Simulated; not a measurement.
# MnF6Rb2La, r2SCAN: a self-consistent calculation at fixed positions

Program: an electronic-structure code (development build), plane waves with its own PAW datasets. The cell is a known structure type with other elements put in, at an estimated volume. It was generated, and needn't be a real material.

## Input

Lengths are in Å, energies in eV and positions fractional. Keys for the starting density, mixing and convergence are left out.

```yaml
crystal:
  lattice:
    - [0.0, 4.280297, 4.280297]
    - [4.280297, 0.0, 4.280297]
    - [4.280297, 4.280297, 0.0]
  atoms:
    - { symbol: Mn, position: [0.0, 0.0, 0.0] }
    - { symbol: F, position: [0.7716, 0.2284, 0.2284] }
    - { symbol: F, position: [0.2284, 0.7716, 0.2284] }
    - { symbol: F, position: [0.2284, 0.7716, 0.7716] }
    - { symbol: F, position: [0.7716, 0.2284, 0.7716] }
    - { symbol: F, position: [0.2284, 0.2284, 0.7716] }
    - { symbol: F, position: [0.7716, 0.7716, 0.2284] }
    - { symbol: Rb, position: [0.25, 0.25, 0.25] }
    - { symbol: Rb, position: [0.75, 0.75, 0.75] }
    - { symbol: La, position: [0.5, 0.5, 0.5] }
kpoints:
  mp_grid: { grid: [4, 4, 4], shift: [0.0, 0.0, 0.0] }
magnetization:
  spin_polarized: false
scf:
  occupations: { method: fermi_dirac, width: 0.0745 }
  lower_state_search: "off"
hamiltonian:
  pseudopotentials: { kind: paw }
  xc: r2scan
basis:
  ecutwfc: 500
```

## Result

- Free energy: -21594.0509 eV per cell, -2159.4051 eV per atom (its zero depends on the PAW datasets)
- Energy extrapolated to zero smearing: -21594.0431 eV per cell
- Valence electrons: 86
- k-points at the start of the run: 8
- Spin: not polarised

Electrons near each atom are the smooth valence density's integral over a sphere (radii in Å: Mn 1.40, F 0.96, Rb 1.40, La 1.40). The spheres may overlap, only waves up to 11 Å⁻¹ are summed, and the values aren't ionic charges.

| Atom | Electrons |
|---|---|
| Mn 1 | 15.41 |
| F 2 | 6.77 |
| F 3 | 6.77 |
| F 4 | 6.77 |
| F 5 | 6.77 |
| F 6 | 6.77 |
| F 7 | 6.77 |
| Rb 8 | 7.48 |
| Rb 9 | 7.48 |
| La 10 | 8.37 |

Long-wave Fourier components of the smooth valence density, as its integral over the cell times exp(-iG·r), in electrons:

| h k l | d, Å | Re | Im |
|---|---|---|---|
| 0 0 1 | 4.942 | 11.0 | 0.00 |
| 0 1 0 | 4.942 | 11.0 | 0.00 |
| 1 0 0 | 4.942 | 11.0 | 0.00 |
| 1 1 1 | 4.942 | 11.0 | 0.00 |
| 0 1 1 | 4.280 | 20.1 | 0.00 |
| 1 0 1 | 4.280 | 20.1 | 0.00 |
| 1 1 0 | 4.280 | 20.1 | 0.00 |
| 0 1 -1 | 3.027 | 12.8 | 0.00 |
| 1 0 -1 | 3.027 | 12.8 | 0.00 |
| 1 1 2 | 3.027 | 12.8 | 0.00 |
| 1 2 1 | 3.027 | 12.8 | 0.00 |
| 1 -1 0 | 3.027 | 12.8 | 0.00 |
| 2 1 1 | 3.027 | 12.8 | 0.00 |
| 0 1 2 | 2.581 | 5.17 | 0.00 |

This state isn't known to be the ground state.
